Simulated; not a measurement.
# ZrO2, PBE: a self-consistent calculation at fixed positions

Program: an electronic-structure code (development build), plane waves with its own PAW datasets. The cell is strained, with displaced atoms. It was generated, and needn't be a real material.

## Input

Lengths are in Å, energies in eV and positions fractional. Keys for the starting density, mixing and convergence are left out.

```yaml
crystal:
  lattice:
    - [-0.143345, 2.439145, 2.451964]
    - [2.475372, -0.134383, 2.443003]
    - [2.442115, 2.396926, -0.101126]
  atoms:
    - { symbol: Zr, position: [0.015981, 0.995132, 0.001476] }
    - { symbol: O, position: [0.265368, 0.247014, 0.292529] }
    - { symbol: O, position: [0.733422, 0.749032, 0.807551] }
kpoints:
  mp_grid: { grid: [6, 6, 6], shift: [0.5, 0.0, 0.5] }
magnetization:
  spin_polarized: false
scf:
  occupations: { method: fermi_dirac }
  lower_state_search: "off"
hamiltonian:
  pseudopotentials: { kind: paw }
  xc: pbe
basis:
  ecutwfc: 420
```

## Result

- Free energy: -5323.5059 eV per cell, -1774.5020 eV per atom (its zero depends on the PAW datasets)
- Energy extrapolated to zero smearing: -5323.5059 eV per cell
- Valence electrons: 24
- k-points at the start of the run: 108
- Spin: not polarised

Electrons near each atom are the smooth valence density's integral over a sphere (radii in Å: Zr 1.40, O 0.95). The spheres may overlap, only waves up to 11 Å⁻¹ are summed, and the values aren't ionic charges.

| Atom | Electrons |
|---|---|
| Zr 1 | 10.46 |
| O 2 | 5.84 |
| O 3 | 5.86 |

Long-wave Fourier components of the smooth valence density, as its integral over the cell times exp(-iG·r), in electrons:

| h k l | d, Å | Re | Im |
|---|---|---|---|
| 1 0 0 | 2.963 | 4.88 | -0.58 |
| 0 1 0 | 2.951 | 5.85 | 0.17 |
| 0 0 1 | 2.899 | 6.06 | -0.20 |
| 1 1 1 | 2.746 | 5.65 | -0.54 |
| 0 1 1 | 2.524 | -2.93 | 2.52 |
| 1 1 0 | 2.495 | -3.29 | -0.46 |
| 1 0 1 | 2.479 | -2.93 | 1.92 |
| 1 -1 0 | 1.835 | 8.02 | -0.39 |
| 1 0 -1 | 1.816 | 7.57 | 1.43 |
| 0 1 -1 | 1.794 | 7.45 | 1.78 |
| 1 2 1 | 1.735 | 6.98 | -1.51 |
| 2 1 1 | 1.725 | 6.79 | -1.81 |
| 1 1 2 | 1.708 | 6.07 | -2.94 |
| 1 -1 -1 | 1.563 | 2.22 | -0.02 |

This state isn't known to be the ground state.
